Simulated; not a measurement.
# Ce3Pd3Mg2, a composed functional: a self-consistent calculation at fixed positions

Program: an electronic-structure code (development build), plane waves with its own PAW datasets. The cell is a crystal's, with a point defect. It was generated, and needn't be a real material.

## Input

Lengths are in Å, energies in eV and positions fractional. Keys for the starting density, mixing and convergence are left out.

```yaml
crystal:
  lattice:
    - [3.869212, 6.675532, -0.054165]
    - [-3.903075, 6.695083, 0.114496]
    - [-0.090204, 0.018629, 4.241158]
  atoms:
    - { symbol: Ce, position: [0.552695, 0.466736, 0.486949] }
    - { symbol: Ce, position: [0.42421, 0.006065, 0.518728] }
    - { symbol: Ce, position: [0.978329, 0.590094, 0.555401] }
    - { symbol: Pd, position: [0.9945, 0.979224, 0.502081] }
    - { symbol: Mg, position: [0.220957, 0.733958, 0.983481] }
    - { symbol: Mg, position: [0.793074, 0.018749, 0.965772] }
    - { symbol: Pd, position: [0.382807, 0.318307, 0.002054] }
    - { symbol: Pd, position: [0.679445, 0.636453, 0.004065] }
kpoints:
  mp_grid: { grid: [3, 3, 4], shift: [0.0, 0.5, 0.0] }
magnetization:
  spin_polarized: false
scf:
  occupations: { method: gaussian, width: 0.1839 }
  lower_state_search: "off"
hamiltonian:
  pseudopotentials: { kind: paw }
  xc:
    exchange: { pbe: { weight: 1.0, kappa: 1.08, mu: 0.2522 } }
    correlation: pbesol
basis:
  ecutwfc: 420
```

## Result

- Free energy: -44778.0556 eV per cell, -5597.2569 eV per atom (its zero depends on the PAW datasets)
- Energy extrapolated to zero smearing: -44777.8120 eV per cell
- Valence electrons: 110
- k-points at the start of the run: 19
- Spin: not polarised

Electrons near each atom are the smooth valence density's integral over a sphere (radii in Å: Ce 1.40, Pd 1.40, Mg 1.40). The spheres may overlap, only waves up to 11 Å⁻¹ are summed, and the values aren't ionic charges.

| Atom | Electrons |
|---|---|
| Ce 1 | 9.36 |
| Ce 2 | 9.25 |
| Ce 3 | 9.29 |
| Pd 4 | 17.27 |
| Mg 5 | 9.05 |
| Mg 6 | 9.07 |
| Pd 7 | 17.28 |
| Pd 8 | 17.30 |

Long-wave Fourier components of the smooth valence density, as its integral over the cell times exp(-iG·r), in electrons:

| h k l | d, Å | Re | Im |
|---|---|---|---|
| 0 1 0 | 6.730 | -1.11 | 10.5 |
| 1 0 0 | 6.702 | -6.82 | 4.27 |
| 1 1 0 | 6.685 | 9.00 | 13.1 |
| 0 0 1 | 4.238 | 9.71 | 4.92 |
| 1 -1 0 | 3.883 | 28.0 | -14.0 |
| 1 2 0 | 3.873 | 32.0 | 12.2 |
| 2 1 0 | 3.858 | 28.5 | 3.69 |
| 0 1 1 | 3.655 | -17.9 | 2.75 |
| 1 0 -1 | 3.636 | -19.7 | -0.55 |
| 1 1 1 | 3.594 | -10.3 | 6.96 |
| 1 1 -1 | 3.565 | -5.22 | 9.26 |
| 1 0 1 | 3.530 | -20.2 | 5.13 |
| 0 1 -1 | 3.521 | -14.2 | -0.22 |
| 0 2 0 | 3.365 | 14.7 | -6.03 |

This state isn't known to be the ground state.
